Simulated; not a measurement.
# Se6Zr2, a composed functional: a self-consistent calculation at fixed positions

Program: an electronic-structure code (development build), plane waves with its own PAW datasets. The cell is a slab in vacuum. It was generated, and needn't be a real material.

## Input

Lengths are in Å, energies in eV and positions fractional. Keys for the starting density, mixing and convergence are left out.

```yaml
crystal:
  lattice:
    - [5.375574, 0.0, 0.0]
    - [0.047381, 3.735963, 0.0]
    - [0.0, 0.0, 23.08800497]
  atoms:
    - { symbol: Se, position: [0.635939, 0.279201, 0.52244216] }
    - { symbol: Se, position: [0.114677, 0.70786, 0.47573912] }
    - { symbol: Zr, position: [0.096535, 0.261874, 0.56610467] }
    - { symbol: Zr, position: [0.647254, 0.74265, 0.43855725] }
    - { symbol: Se, position: [0.412439, 0.275612, 0.37099891] }
    - { symbol: Se, position: [0.362681, 0.762886, 0.62493363] }
    - { symbol: Se, position: [0.871201, 0.284413, 0.36815654] }
    - { symbol: Se, position: [0.88816, 0.727917, 0.63184346] }
kpoints:
  mp_grid: { grid: [4, 5, 1], shift: [0.5, 0.5, 0.0] }
magnetization:
  spin_polarized: false
scf:
  occupations: { method: fermi_dirac, width: 0.0106 }
  lower_state_search: "off"
hamiltonian:
  pseudopotentials: { kind: paw }
  xc: { exchange: r2scan, correlation: pbe }
efield:
  axis: 3
  dipole_correction: true
  amplitude: 0.151
basis:
  ecutwfc: 500
```

## Result

- Free energy: -41264.1608 eV per cell, -5158.0201 eV per atom (its zero depends on the PAW datasets)
- Energy extrapolated to zero smearing: -41264.1608 eV per cell
- Valence electrons: 120
- k-points at the start of the run: 10
- Spin: not polarised

Electrons near each atom are the smooth valence density's integral over a sphere (radii in Å: Se 1.40, Zr 1.40). The spheres may overlap, only waves up to 11 Å⁻¹ are summed, and the values aren't ionic charges.

| Atom | Electrons |
|---|---|
| Se 1 | 15.27 |
| Se 2 | 15.24 |
| Zr 3 | 10.01 |
| Zr 4 | 10.00 |
| Se 5 | 15.06 |
| Se 6 | 15.04 |
| Se 7 | 15.05 |
| Se 8 | 15.08 |

Long-wave Fourier components of the smooth valence density, as its integral over the cell times exp(-iG·r), in electrons:

| h k l | d, Å | Re | Im |
|---|---|---|---|
| 0 0 1 | 23.088 | -96.8 | -0.18 |
| 0 0 2 | 11.544 | 41.9 | -0.10 |
| 0 0 3 | 7.696 | 10.9 | 0.70 |
| 0 0 4 | 5.772 | -33.0 | -0.88 |
| 1 0 0 | 5.375 | 2.68 | 4.64 |
| 1 0 1 | 5.235 | 2.79 | 1.45 |
| 1 0 -1 | 5.235 | -7.13 | -8.83 |
| 1 0 2 | 4.873 | -6.15 | -5.46 |
| 1 0 -2 | 4.873 | 8.46 | 8.83 |
| 0 0 5 | 4.618 | 19.1 | 0.05 |
| 1 0 3 | 4.407 | 5.19 | 4.46 |
| 1 0 -3 | 4.407 | -6.38 | -5.28 |
| 1 0 4 | 3.934 | -0.08 | 1.23 |
| 1 0 -4 | 3.934 | 1.97 | 0.57 |

This state isn't known to be the ground state.
